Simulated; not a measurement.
# TiS2Br2, a composed functional: a self-consistent calculation at fixed positions

Program: an electronic-structure code (development build), plane waves with its own PAW datasets. The cell is a known structure type with other elements put in, at an estimated volume. It was generated, and needn't be a real material.

## Input

Lengths are in Å, energies in eV and positions fractional. Keys for the starting density, mixing and convergence are left out.

```yaml
crystal:
  lattice:
    - [4.44694537, 4.44694537, 0.0]
    - [4.44694537, -4.44694537, 0.0]
    - [0.0, 0.0, -4.29611309]
  atoms:
    - { symbol: Ti, position: [0.0, 0.0, 0.0] }
    - { symbol: S, position: [0.25, 0.75, 0.0] }
    - { symbol: S, position: [0.75, 0.25, 0.0] }
    - { symbol: Br, position: [0.233, 0.233, 0.5] }
    - { symbol: Br, position: [0.767, 0.767, 0.5] }
kpoints:
  mp_grid: { grid: [3, 3, 4], shift: [0.0, 0.0, 0.0] }
magnetization:
  spin_polarized: false
scf:
  occupations: { method: fermi_dirac }
  lower_state_search: "off"
hamiltonian:
  pseudopotentials: { kind: paw }
  xc: { exchange: b88, correlation: pbe }
basis:
  ecutwfc: 420
```

## Result

- Free energy: -9906.6986 eV per cell, -1981.3397 eV per atom (its zero depends on the PAW datasets)
- Energy extrapolated to zero smearing: -9906.5681 eV per cell
- Valence electrons: 38
- k-points at the start of the run: 12
- Spin: not polarised

Electrons near each atom are the smooth valence density's integral over a sphere (radii in Å: Ti 1.40, S 1.32, Br 1.40). The spheres may overlap, only waves up to 11 Å⁻¹ are summed, and the values aren't ionic charges.

| Atom | Electrons |
|---|---|
| Ti 1 | 10.79 |
| S 2 | 5.07 |
| S 3 | 5.07 |
| Br 4 | 5.90 |
| Br 5 | 5.90 |

Long-wave Fourier components of the smooth valence density, as its integral over the cell times exp(-iG·r), in electrons:

| h k l | d, Å | Re | Im |
|---|---|---|---|
| 0 1 0 | 6.289 | 11.5 | 0.00 |
| 1 0 0 | 6.289 | 11.5 | 0.00 |
| 1 1 0 | 4.447 | 8.17 | 0.00 |
| 1 -1 0 | 4.447 | 9.99 | 0.00 |
| 0 0 1 | 4.296 | 7.80 | 0.00 |
| 0 1 1 | 3.547 | 7.30 | 0.00 |
| 0 1 -1 | 3.547 | 7.30 | 0.00 |
| 1 0 1 | 3.547 | 7.30 | 0.00 |
| 1 0 -1 | 3.547 | 7.30 | 0.00 |
| 0 2 0 | 3.144 | -4.03 | 0.00 |
| 2 0 0 | 3.144 | -4.03 | 0.00 |
| 1 1 1 | 3.090 | 18.7 | 0.00 |
| 1 1 -1 | 3.090 | 18.7 | 0.00 |
| 1 -1 1 | 3.090 | -3.99 | 0.00 |

This state isn't known to be the ground state.
